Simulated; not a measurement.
# Nd2Cr4O8, r2SCAN: a self-consistent calculation at fixed positions

Program: an electronic-structure code (development build), plane waves with its own PAW datasets. The cell is a known structure type with other elements put in, at an estimated volume. It was generated, and needn't be a real material.

## Input

Lengths are in Å, energies in eV and positions fractional. Keys for the starting density, mixing and convergence are left out.

```yaml
crystal:
  lattice:
    - [0.0, 4.50094158, 4.50094158]
    - [4.50094158, 0.0, 4.50094158]
    - [4.50094158, 4.50094158, 0.0]
  atoms:
    - { symbol: Nd, position: [0.0, 0.0, 0.0] }
    - { symbol: Nd, position: [0.25, 0.25, 0.25] }
    - { symbol: Cr, position: [0.625, 0.625, 0.625] }
    - { symbol: Cr, position: [0.125, 0.625, 0.625] }
    - { symbol: Cr, position: [0.625, 0.625, 0.125] }
    - { symbol: Cr, position: [0.625, 0.125, 0.625] }
    - { symbol: O, position: [0.3899, 0.3899, 0.3899] }
    - { symbol: O, position: [0.4197, 0.8601, 0.8601] }
    - { symbol: O, position: [0.3899, 0.3899, 0.8303] }
    - { symbol: O, position: [0.8601, 0.4197, 0.8601] }
    - { symbol: O, position: [0.8303, 0.3899, 0.3899] }
    - { symbol: O, position: [0.8601, 0.8601, 0.8601] }
    - { symbol: O, position: [0.3899, 0.8303, 0.3899] }
    - { symbol: O, position: [0.8601, 0.8601, 0.4197] }
kpoints:
  mp_grid: { grid: [4, 4, 4], shift: [0.0, 0.0, 0.0] }
magnetization:
  spin_polarized: false
scf:
  occupations: { method: gaussian, width: 0.0398 }
  lower_state_search: standard
hamiltonian:
  pseudopotentials: { kind: paw }
  xc: r2scan
basis:
  ecutwfc: 500
```

## Result

- Free energy: -32769.9879 eV per cell, -2340.7134 eV per atom (its zero depends on the PAW datasets)
- Energy extrapolated to zero smearing: -32769.9661 eV per cell
- Valence electrons: 132
- k-points at the start of the run: 36 (the crystal's symmetry wasn't imposed)
- Spin: not polarised

Electrons near each atom are the smooth valence density's integral over a sphere (radii in Å: Nd 1.40, Cr 1.40, O 0.95). The spheres may overlap, only waves up to 11 Å⁻¹ are summed, and the values aren't ionic charges.

| Atom | Electrons |
|---|---|
| Nd 1 | 11.81 |
| Nd 2 | 11.81 |
| Cr 3 | 13.34 |
| Cr 4 | 13.34 |
| Cr 5 | 13.34 |
| Cr 6 | 13.34 |
| O 7 | 5.72 |
| O 8 | 5.72 |
| O 9 | 5.72 |
| O 10 | 5.72 |
| O 11 | 5.72 |
| O 12 | 5.72 |
| O 13 | 5.72 |
| O 14 | 5.72 |

Long-wave Fourier components of the smooth valence density, as its integral over the cell times exp(-iG·r), in electrons:

| h k l | d, Å | Re | Im |
|---|---|---|---|
| 0 0 1 | 5.197 | -10.8 | 10.8 |
| 0 1 0 | 5.197 | -10.8 | 10.8 |
| 1 0 0 | 5.197 | -10.8 | 10.8 |
| 1 1 1 | 5.197 | -10.8 | -10.8 |
| 0 1 -1 | 3.183 | 15.4 | 0.00 |
| 1 0 -1 | 3.183 | 15.4 | 0.00 |
| 1 1 2 | 3.183 | 15.4 | 0.00 |
| 1 -1 0 | 3.183 | 15.4 | 0.00 |
| 1 2 1 | 3.183 | 15.4 | 0.00 |
| 2 1 1 | 3.183 | 15.4 | 0.00 |
| 0 1 2 | 2.714 | 16.9 | 16.9 |
| 0 2 1 | 2.714 | 16.9 | 16.9 |
| 1 0 2 | 2.714 | 16.9 | 16.9 |
| 1 -1 1 | 2.714 | 16.9 | -16.9 |

This state isn't known to be the ground state.
